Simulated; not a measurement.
# F6Na2Ni2, PBE: a self-consistent calculation at fixed positions

Program: an electronic-structure code (development build), plane waves with its own PAW datasets. The cell is strained, with displaced atoms. It was generated, and needn't be a real material.

## Input

Lengths are in Å, energies in eV and positions fractional. Keys for the starting density, mixing and convergence are left out.

```yaml
crystal:
  lattice:
    - [3.070004, -0.055195, -0.000768]
    - [1.626731, -5.170533, -0.035673]
    - [0.001879, -0.051936, -7.422815]
  atoms:
    - { symbol: F, position: [0.933803, 0.151601, 0.750732] }
    - { symbol: F, position: [0.074447, 0.860052, 0.254038] }
    - { symbol: F, position: [0.63059, 0.738338, 0.955119] }
    - { symbol: F, position: [0.374483, 0.235555, 0.42462] }
    - { symbol: F, position: [0.391456, 0.235214, 0.057506] }
    - { symbol: F, position: [0.605834, 0.766411, 0.575198] }
    - { symbol: Na, position: [0.211814, 0.503264, 0.732975] }
    - { symbol: Na, position: [0.726177, 0.499383, 0.246443] }
    - { symbol: Ni, position: [0.001228, 0.013103, 0.009671] }
    - { symbol: Ni, position: [0.045639, 0.978067, 0.504848] }
kpoints:
  mp_grid: { grid: [6, 4, 3], shift: [0.5, 0.0, 0.5] }
magnetization:
  spin_polarized: false
scf:
  occupations: { method: fermi_dirac }
  lower_state_search: "off"
hamiltonian:
  pseudopotentials: { kind: paw }
  xc: pbe
basis:
  ecutwfc: 420
```

## Result

- Free energy: -19504.8442 eV per cell, -1950.4844 eV per atom (its zero depends on the PAW datasets)
- Energy extrapolated to zero smearing: -19504.6795 eV per cell
- Valence electrons: 96
- k-points at the start of the run: 36
- Spin: not polarised

Electrons near each atom are the smooth valence density's integral over a sphere (radii in Å: F 0.96, Na 1.40, Ni 1.38). The spheres may overlap, only waves up to 11 Å⁻¹ are summed, and the values aren't ionic charges.

| Atom | Electrons |
|---|---|
| F 1 | 6.70 |
| F 2 | 6.71 |
| F 3 | 6.68 |
| F 4 | 6.69 |
| F 5 | 6.72 |
| F 6 | 6.75 |
| Na 7 | 8.30 |
| Na 8 | 8.29 |
| Ni 9 | 17.72 |
| Ni 10 | 17.87 |

Long-wave Fourier components of the smooth valence density, as the integral over the cell of the density times exp(-iG·r), in electrons:

| h k l | d, Å | Re | Im |
|---|---|---|---|
| 0 0 1 | 7.422 | -0.06 | -1.06 |
| 0 1 0 | 5.140 | 25.4 | 0.70 |
| 0 1 1 | 4.253 | -0.38 | -4.35 |
| 0 1 -1 | 4.199 | -0.37 | -2.19 |
| 0 0 2 | 3.711 | 19.5 | -4.86 |
| 0 1 2 | 3.029 | 36.0 | 0.32 |
| 0 1 -2 | 2.989 | 31.5 | 2.56 |
| 1 1 0 | 2.970 | 20.3 | -4.44 |
| 1 0 0 | 2.912 | 20.4 | -3.96 |
| 1 1 1 | 2.761 | -2.10 | -2.53 |
| 1 1 -1 | 2.753 | 2.35 | 2.63 |
| 1 0 -1 | 2.714 | -2.87 | 3.02 |
| 1 0 1 | 2.707 | 2.74 | 7.87 |
| 0 2 0 | 2.570 | 14.5 | -0.20 |

This state isn't known to be the ground state. Spin polarisation was switched off, and a magnetic state may lie much lower.
